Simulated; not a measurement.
# As5Si, a composed functional: a self-consistent calculation at fixed positions

Program: an electronic-structure code (development build), plane waves with its own PAW datasets. The system is an isolated atom, molecule or cluster in a periodic box.

## Input

Lengths are in Å, energies in eV and positions fractional. Keys for the starting density, mixing and convergence are left out.

```yaml
crystal:
  lattice:
    - [14.48047, 0.0, 0.0]
    - [0.0, 14.775076, 0.0]
    - [0.0, 0.0, 13.447795]
  atoms:
    - { symbol: As, position: [0.314059503, 0.502217168, 0.338176567] }
    - { symbol: Si, position: [0.482576998, 0.502253587, 0.462867808] }
    - { symbol: As, position: [0.412900107, 0.488627028, 0.661823433] }
    - { symbol: As, position: [0.498037529, 0.307797331, 0.402965969] }
    - { symbol: As, position: [0.498650784, 0.692202669, 0.414744622] }
    - { symbol: As, position: [0.685940497, 0.497179904, 0.479053913] }
kpoints:
  mp_grid: { grid: [1, 1, 1], shift: [0, 0, 0] }
magnetization:
  spin_polarized: false
scf:
  occupations: { method: fermi_dirac, width: 0.0131 }
hamiltonian:
  pseudopotentials: { kind: paw }
  xc:
    exchange: pbe
    correlation: pbe
    exx: { coeff: 0.183, omega: 0.317 }
total_charge: -1
basis:
  ecutwfc: 420
```

## Result

- Free energy: -24907.6268 eV per cell, -4151.2711 eV per atom (its zero depends on the PAW datasets)
- Valence electrons: 80
- k-points at the start of the run: 1
- Spin: not polarised

Electrons near each atom are the smooth valence density's integral over a sphere (radii in Å: As 1.40, Si 1.40). The spheres may overlap, only waves up to 11 Å⁻¹ are summed, and the values aren't ionic charges.

| Atom | Electrons |
|---|---|
| As 1 | 13.46 |
| Si 2 | 2.61 |
| As 3 | 13.49 |
| As 4 | 13.46 |
| As 5 | 13.48 |
| As 6 | 13.47 |

Long-wave Fourier components of the smooth valence density, as its integral over the cell times exp(-iG·r), in electrons:

| h k l | d, Å | Re | Im |
|---|---|---|---|
| 0 1 0 | 14.775 | -58.8 | -1.07 |
| 1 0 0 | 14.480 | -57.7 | -8.42 |
| 0 0 1 | 13.448 | -58.6 | -18.8 |
| 1 1 0 | 10.342 | 37.4 | 8.86 |
| 1 -1 0 | 10.342 | 37.7 | 7.18 |
| 0 1 1 | 9.945 | 41.7 | 8.40 |
| 0 1 -1 | 9.945 | 41.3 | -8.19 |
| 1 0 1 | 9.854 | 39.3 | 9.90 |
| 1 0 -1 | 9.854 | 46.0 | -13.1 |
| 1 1 1 | 8.198 | -23.2 | -0.15 |
| 1 1 -1 | 8.198 | -29.6 | 3.79 |
| 1 -1 1 | 8.198 | -23.1 | 0.90 |
| 1 -1 -1 | 8.198 | -29.5 | 2.45 |
| 0 2 0 | 7.388 | 23.9 | 2.02 |

This state isn't known to be the ground state.
